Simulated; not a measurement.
# Sb4Br3, PBE: a self-consistent calculation at fixed positions

Program: an electronic-structure code (development build), plane waves with its own PAW datasets. The cell is a known structure type with other elements put in, at an estimated volume. It was generated, and needn't be a real material.

## Input

Lengths are in Å, energies in eV and positions fractional. Keys for the starting density, mixing and convergence are left out.

```yaml
crystal:
  lattice:
    - [2.119723, 3.671462, 0.0]
    - [-2.119723, 3.671462, 0.0]
    - [0.0, -2.447641, 13.344885]
  atoms:
    - { symbol: Sb, position: [0.142, 0.142, 0.426] }
    - { symbol: Sb, position: [0.858, 0.858, 0.574] }
    - { symbol: Sb, position: [0.287, 0.287, 0.861] }
    - { symbol: Sb, position: [0.713, 0.713, 0.139] }
    - { symbol: Br, position: [0.0, 0.0, 0.0] }
    - { symbol: Br, position: [0.426, 0.426, 0.278] }
    - { symbol: Br, position: [0.574, 0.574, 0.722] }
kpoints:
  mp_grid: { grid: [5, 5, 2], shift: [0.5, 0.5, 0.0] }
magnetization:
  spin_polarized: false
scf:
  occupations: { method: fermi_dirac, width: 0.1246 }
  lower_state_search: "off"
hamiltonian:
  pseudopotentials: { kind: paw }
  xc: pbe
basis:
  ecutwfc: 420
```

## Result

- Free energy: -34286.0397 eV per cell, -4898.0057 eV per atom (its zero depends on the PAW datasets)
- Energy extrapolated to zero smearing: -34285.9062 eV per cell
- Valence electrons: 81
- k-points at the start of the run: 18
- Spin: not polarised

Electrons near each atom are the smooth valence density's integral over a sphere (radii in Å: Sb 1.40, Br 1.40). The spheres may overlap, only waves up to 11 Å⁻¹ are summed, and the values aren't ionic charges.

| Atom | Electrons |
|---|---|
| Sb 1 | 12.92 |
| Sb 2 | 12.92 |
| Sb 3 | 12.84 |
| Sb 4 | 12.84 |
| Br 5 | 5.99 |
| Br 6 | 6.00 |
| Br 7 | 6.00 |

Long-wave Fourier components of the smooth valence density, as its integral over the cell times exp(-iG·r), in electrons:

| h k l | d, Å | Re | Im |
|---|---|---|---|
| 0 0 1 | 13.345 | -3.02 | 0.00 |
| 0 0 2 | 6.672 | 6.08 | 0.00 |
| 0 0 3 | 4.448 | -14.5 | 0.00 |
| 1 1 -1 | 3.656 | 5.12 | 0.00 |
| 0 1 0 | 3.656 | 5.12 | 0.00 |
| 1 0 0 | 3.656 | 5.12 | 0.00 |
| 1 1 0 | 3.611 | -14.1 | 0.00 |
| 0 1 -1 | 3.611 | -14.1 | 0.00 |
| 1 0 -1 | 3.611 | -14.1 | 0.00 |
| 1 1 -2 | 3.447 | -4.71 | 0.00 |
| 0 1 1 | 3.447 | -4.71 | 0.00 |
| 1 0 1 | 3.447 | -4.71 | 0.00 |
| 1 1 1 | 3.337 | -14.3 | 0.00 |
| 0 1 -2 | 3.337 | -14.3 | 0.00 |

This state isn't known to be the ground state.
